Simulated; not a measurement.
# Cr2O6Ca2, PBE: a self-consistent calculation at fixed positions

Program: an electronic-structure code (development build), plane waves with its own PAW datasets. The cell is a known structure type with other elements put in, at an estimated volume. It was generated, and needn't be a real material.

## Input

Lengths are in Å, energies in eV and positions fractional. Keys for the starting density, mixing and convergence are left out.

```yaml
crystal:
  lattice:
    - [0.0, 3.76797931, 3.76797931]
    - [3.76797931, 0.0, 3.76797931]
    - [3.76797931, 3.76797931, 0.0]
  atoms:
    - { symbol: Cr, position: [0.0, 0.0, 0.0], spin: 2.0 }
    - { symbol: Cr, position: [0.5, 0.5, 0.5], spin: 2.0 }
    - { symbol: O, position: [0.75, 0.25, 0.25] }
    - { symbol: O, position: [0.25, 0.75, 0.75] }
    - { symbol: O, position: [0.25, 0.75, 0.25] }
    - { symbol: O, position: [0.75, 0.25, 0.75] }
    - { symbol: O, position: [0.25, 0.25, 0.75] }
    - { symbol: O, position: [0.75, 0.75, 0.25] }
    - { symbol: Ca, position: [0.25, 0.25, 0.25] }
    - { symbol: Ca, position: [0.75, 0.75, 0.75] }
kpoints:
  mp_grid: { grid: [4, 4, 4], shift: [0.0, 0.0, 0.0] }
magnetization:
  spin_polarized: true
scf:
  occupations: { method: fermi_dirac }
hamiltonian:
  pseudopotentials: { kind: paw }
  xc: pbe
basis:
  ecutwfc: 420
```

## Result

- Free energy: -13802.7704 eV per cell, -1380.2770 eV per atom (its zero depends on the PAW datasets)
- Energy extrapolated to zero smearing: -13802.6719 eV per cell
- Valence electrons: 84
- k-points at the start of the run: 36 (the crystal's symmetry wasn't imposed)
- Spin: collinear
- Total spin moment of the cell: about 0.0 μB

Electrons near each atom are the smooth valence density's integral over a sphere (radii in Å: Cr 1.40, O 0.95, Ca 1.40). The spheres may overlap, only waves up to 11 Å⁻¹ are summed, and the values aren't ionic charges. The spin moments are the program's own, from other spheres that don't overlap.

| Atom | Electrons | Spin moment, μB |
|---|---|---|
| Cr 1 | 15.00 | -1.38 |
| Cr 2 | 15.00 | 1.38 |
| O 3 | 5.74 | 0.00 |
| O 4 | 5.74 | 0.00 |
| O 5 | 5.74 | 0.00 |
| O 6 | 5.74 | 0.00 |
| O 7 | 5.74 | 0.00 |
| O 8 | 5.74 | 0.00 |
| Ca 9 | 8.40 | 0.00 |
| Ca 10 | 8.40 | 0.00 |

Long-wave Fourier components of the smooth valence density, as the integral over the cell of the density times exp(-iG·r), in electrons:

| h k l | d, Å | Re | Im |
|---|---|---|---|
| 0 1 1 | 3.768 | 17.8 | 0.00 |
| 1 0 1 | 3.768 | 17.8 | 0.00 |
| 1 1 0 | 3.768 | 17.8 | 0.00 |
| 0 1 -1 | 2.664 | 18.8 | 0.00 |
| 1 0 -1 | 2.664 | 18.8 | 0.00 |
| 1 1 2 | 2.664 | 18.8 | 0.00 |
| 1 2 1 | 2.664 | 18.8 | 0.00 |
| 1 -1 0 | 2.664 | 18.8 | 0.00 |
| 2 1 1 | 2.664 | 18.8 | 0.00 |
| 0 0 2 | 2.175 | -14.0 | 0.00 |
| 0 2 0 | 2.175 | -14.0 | 0.00 |
| 2 0 0 | 2.175 | -14.0 | 0.00 |
| 2 2 2 | 2.175 | -14.0 | 0.00 |
| 0 2 2 | 1.884 | 35.3 | 0.00 |

This state isn't known to be the ground state.
